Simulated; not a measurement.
# ErCu3, a composed functional: a self-consistent calculation at fixed positions

Program: an electronic-structure code (development build), plane waves with its own PAW datasets. The cell is a known structure type with other elements put in, at an estimated volume. It was generated, and needn't be a real material.

## Input

Lengths are in Å, energies in eV and positions fractional. Keys for the starting density, mixing and convergence are left out.

```yaml
crystal:
  lattice:
    - [4.029585, 0.0, 0.0]
    - [0.0, 4.029585, 0.0]
    - [0.0, 0.0, 4.029585]
  atoms:
    - { symbol: Er, position: [0.0, 0.0, 0.0], spin: 3.0 }
    - { symbol: Cu, position: [0.0, 0.5, 0.5], spin: 1.0 }
    - { symbol: Cu, position: [0.5, 0.0, 0.5], spin: 1.0 }
    - { symbol: Cu, position: [0.5, 0.5, 0.0], spin: 1.0 }
kpoints:
  mp_grid: { grid: [3, 3, 3], shift: [0, 0, 0] }
magnetization:
  spin_polarized: true
scf:
  occupations: { method: fermi_dirac }
hamiltonian:
  pseudopotentials: { kind: paw }
  xc:
    exchange: hjs_pbesol
    correlation: pbesol
    exx: { coeff: 0.208, omega: 0.209 }
basis:
  ecutwfc: 420
```

## Result

The hybrid ran on the mesh above. Its free energy and density were then corrected to a 5×5×5 mesh, by adding the change that a PBEsol run showed between the two meshes.

- Free energy: -31787.5541 eV per cell, -7946.8885 eV per atom (its zero depends on the PAW datasets)
- Valence electrons: 79
- Spin: collinear
- Total spin moment of the cell: about 3.0 μB

Electrons near each atom are the smooth valence density's integral over a sphere (radii in Å: Er 1.40, Cu 1.40). The spheres may overlap, only waves up to 11 Å⁻¹ are summed, and the values aren't ionic charges. The spin moments are the program's own, from other spheres that don't overlap.

| Atom | Electrons | Spin moment, μB |
|---|---|---|
| Er 1 | 19.78 | 3.01 |
| Cu 2 | 18.38 | -0.01 |
| Cu 3 | 18.38 | -0.01 |
| Cu 4 | 18.38 | -0.01 |

Long-wave Fourier components of the smooth valence density, as its integral over the cell times exp(-iG·r), in electrons:

| h k l | d, Å | Re | Im |
|---|---|---|---|
| 0 0 1 | 4.030 | 0.54 | 0.00 |
| 0 1 0 | 4.030 | 0.54 | 0.00 |
| 1 0 0 | 4.030 | 0.54 | 0.00 |
| 0 1 1 | 2.849 | -0.40 | 0.00 |
| 0 1 -1 | 2.849 | -0.40 | 0.00 |
| 1 0 1 | 2.849 | -0.40 | 0.00 |
| 1 0 -1 | 2.849 | -0.40 | 0.00 |
| 1 1 0 | 2.849 | -0.40 | 0.00 |
| 1 -1 0 | 2.849 | -0.40 | 0.00 |
| 1 1 1 | 2.326 | 49.8 | 0.00 |
| 1 1 -1 | 2.326 | 49.8 | 0.00 |
| 1 -1 1 | 2.326 | 49.8 | 0.00 |
| 1 -1 -1 | 2.326 | 49.8 | 0.00 |
| 0 0 2 | 2.015 | 44.6 | 0.00 |

This state isn't known to be the ground state. An open f shell has many self-consistent states, and a run often ends in a higher one.
